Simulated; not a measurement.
# Ir4Lu4Sn4, PBE with spin-orbit coupling: a self-consistent calculation at fixed positions

Program: an electronic-structure code (development build), plane waves with its own PAW datasets. The cell is a known structure type with other elements put in, then strained and with its atoms displaced. It was generated, and needn't be a real material.

## Input

Lengths are in Å, energies in eV and positions fractional. Keys for the starting density, mixing and convergence are left out.

```yaml
crystal:
  lattice:
    - [7.046466, 0.029408, -0.061886]
    - [0.018494, 4.423389, -0.09093]
    - [-0.06988, -0.163269, 7.820892]
  atoms:
    - { symbol: Ir, position: [0.316717, 0.264763, 0.455524] }
    - { symbol: Ir, position: [0.140853, 0.755887, 0.954616] }
    - { symbol: Ir, position: [0.869238, 0.257361, 0.037454] }
    - { symbol: Ir, position: [0.643158, 0.795614, 0.572764] }
    - { symbol: Lu, position: [0.993626, 0.241817, 0.712216] }
    - { symbol: Lu, position: [0.515705, 0.769258, 0.195181] }
    - { symbol: Lu, position: [0.500524, 0.224281, 0.796921] }
    - { symbol: Lu, position: [0.016015, 0.70374, 0.298682] }
    - { symbol: Sn, position: [0.217159, 0.244887, 0.114531] }
    - { symbol: Sn, position: [0.277852, 0.774254, 0.593669] }
    - { symbol: Sn, position: [0.705841, 0.275374, 0.395649] }
    - { symbol: Sn, position: [0.807479, 0.741164, 0.859533] }
kpoints:
  mp_grid: { grid: [3, 4, 3], shift: [0.5, 0.0, 0.0] }
magnetization:
  noncollinear: true
  spin_orbit: true
scf:
  occupations: { method: cold, width: 0.1121 }
hamiltonian:
  pseudopotentials: { kind: paw_fr }
  xc: pbe
basis:
  ecutwfc: 420
```

## Result

- Free energy: -130978.0226 eV per cell, -10914.8352 eV per atom (its zero depends on the PAW datasets)
- Energy extrapolated to zero smearing: -130978.0195 eV per cell
- Valence electrons: 224
- k-points at the start of the run: 19
- Spin: spinor wavefunctions, with every site's spin moment under 0.01 μB

Electrons near each atom are the smooth valence density's integral over a sphere (radii in Å: Ir 1.40, Lu 1.40, Sn 1.40). The spheres may overlap, only waves up to 11 Å⁻¹ are summed, and the values aren't ionic charges.

| Atom | Electrons |
|---|---|
| Ir 1 | 16.13 |
| Ir 2 | 16.16 |
| Ir 3 | 16.10 |
| Ir 4 | 16.16 |
| Lu 5 | 23.06 |
| Lu 6 | 22.84 |
| Lu 7 | 22.94 |
| Lu 8 | 22.96 |
| Sn 9 | 12.76 |
| Sn 10 | 12.77 |
| Sn 11 | 12.52 |
| Sn 12 | 12.85 |

Long-wave Fourier components of the smooth valence density, as its integral over the cell times exp(-iG·r), in electrons:

| h k l | d, Å | Re | Im |
|---|---|---|---|
| 0 0 1 | 7.815 | 0.29 | 4.91 |
| 1 0 0 | 7.045 | 5.79 | -2.53 |
| 1 0 -1 | 5.279 | 21.6 | 1.88 |
| 1 0 1 | 5.188 | 8.17 | 2.64 |
| 0 1 0 | 4.420 | 3.02 | -1.28 |
| 0 1 -1 | 3.917 | -32.2 | -11.1 |
| 0 0 2 | 3.908 | -19.9 | -1.12 |
| 0 1 1 | 3.781 | 33.8 | 9.71 |
| 1 1 0 | 3.758 | -12.6 | -1.32 |
| 1 -1 0 | 3.731 | -10.7 | 1.44 |
| 2 0 0 | 3.523 | 28.5 | -7.84 |
| 1 1 -1 | 3.447 | 8.07 | -6.16 |
| 1 0 -2 | 3.443 | 11.7 | -15.4 |
| 1 -1 1 | 3.401 | -4.75 | 2.99 |

This state isn't known to be the ground state.
